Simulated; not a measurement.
# Ba3P3Na3, PBE: a self-consistent calculation at fixed positions

Program: an electronic-structure code (development build), plane waves with its own PAW datasets. The cell is disordered. It was generated, and needn't be a real material.

## Input

Lengths are in Å, energies in eV and positions fractional. Keys for the starting density, mixing and convergence are left out.

```yaml
crystal:
  lattice:
    - [6.594727, -0.445066, -0.903583]
    - [-0.071735, 6.697364, 0.970939]
    - [-0.36387, 0.394392, 5.931179]
  atoms:
    - { symbol: Ba, position: [0.594227, 0.081171, 0.088182] }
    - { symbol: Ba, position: [0.863393, 0.783967, 0.825982] }
    - { symbol: Ba, position: [0.632291, 0.385683, 0.520768] }
    - { symbol: P, position: [0.214796, 0.001615, 0.295322] }
    - { symbol: P, position: [0.4679, 0.783905, 0.489265] }
    - { symbol: Na, position: [0.081421, 0.610745, 0.393851] }
    - { symbol: Na, position: [0.186471, 0.166613, 0.661221] }
    - { symbol: Na, position: [0.052604, 0.337208, 0.039112] }
    - { symbol: P, position: [0.42319, 0.496249, 0.933098] }
kpoints:
  mp_grid: { grid: [3, 3, 3], shift: [0.5, 0.0, 0.0] }
magnetization:
  spin_polarized: false
scf:
  occupations: { method: fermi_dirac }
  lower_state_search: "off"
hamiltonian:
  pseudopotentials: { kind: paw }
  xc: pbe
basis:
  ecutwfc: 420
```

## Result

- Free energy: -24575.7042 eV per cell, -2730.6338 eV per atom (its zero depends on the PAW datasets)
- Energy extrapolated to zero smearing: -24575.6132 eV per cell
- Valence electrons: 72
- k-points at the start of the run: 14
- Spin: not polarised

Electrons near each atom are the smooth valence density's integral over a sphere (radii in Å: Ba 1.40, P 1.39, Na 1.40). The spheres may overlap, only waves up to 11 Å⁻¹ are summed, and the values aren't ionic charges.

| Atom | Electrons |
|---|---|
| Ba 1 | 7.48 |
| Ba 2 | 7.42 |
| Ba 3 | 7.44 |
| P 4 | 4.44 |
| P 5 | 4.48 |
| Na 6 | 8.40 |
| Na 7 | 8.36 |
| Na 8 | 8.44 |
| P 9 | 4.23 |

Long-wave Fourier components of the smooth valence density, as the integral over the cell of the density times exp(-iG·r), in electrons:

| h k l | d, Å | Re | Im |
|---|---|---|---|
| 0 1 0 | 6.608 | -3.21 | -6.33 |
| 1 0 0 | 6.526 | 4.74 | -5.39 |
| 0 0 1 | 5.724 | -1.84 | 0.88 |
| 0 1 1 | 4.815 | 4.54 | -5.25 |
| 1 -1 0 | 4.780 | 0.44 | -2.03 |
| 1 0 -1 | 4.761 | 4.61 | 4.36 |
| 1 1 0 | 4.517 | -9.90 | 0.50 |
| 1 -1 -1 | 4.299 | -0.31 | -6.50 |
| 0 1 -1 | 3.961 | 1.05 | -7.41 |
| 1 0 1 | 3.957 | 0.03 | 4.71 |
| 1 1 1 | 3.555 | -2.70 | 2.13 |
| 1 1 -1 | 3.537 | -10.1 | 4.14 |
| 0 2 0 | 3.304 | -4.03 | -3.33 |
| 2 0 0 | 3.263 | 6.08 | -17.1 |

This state isn't known to be the ground state.
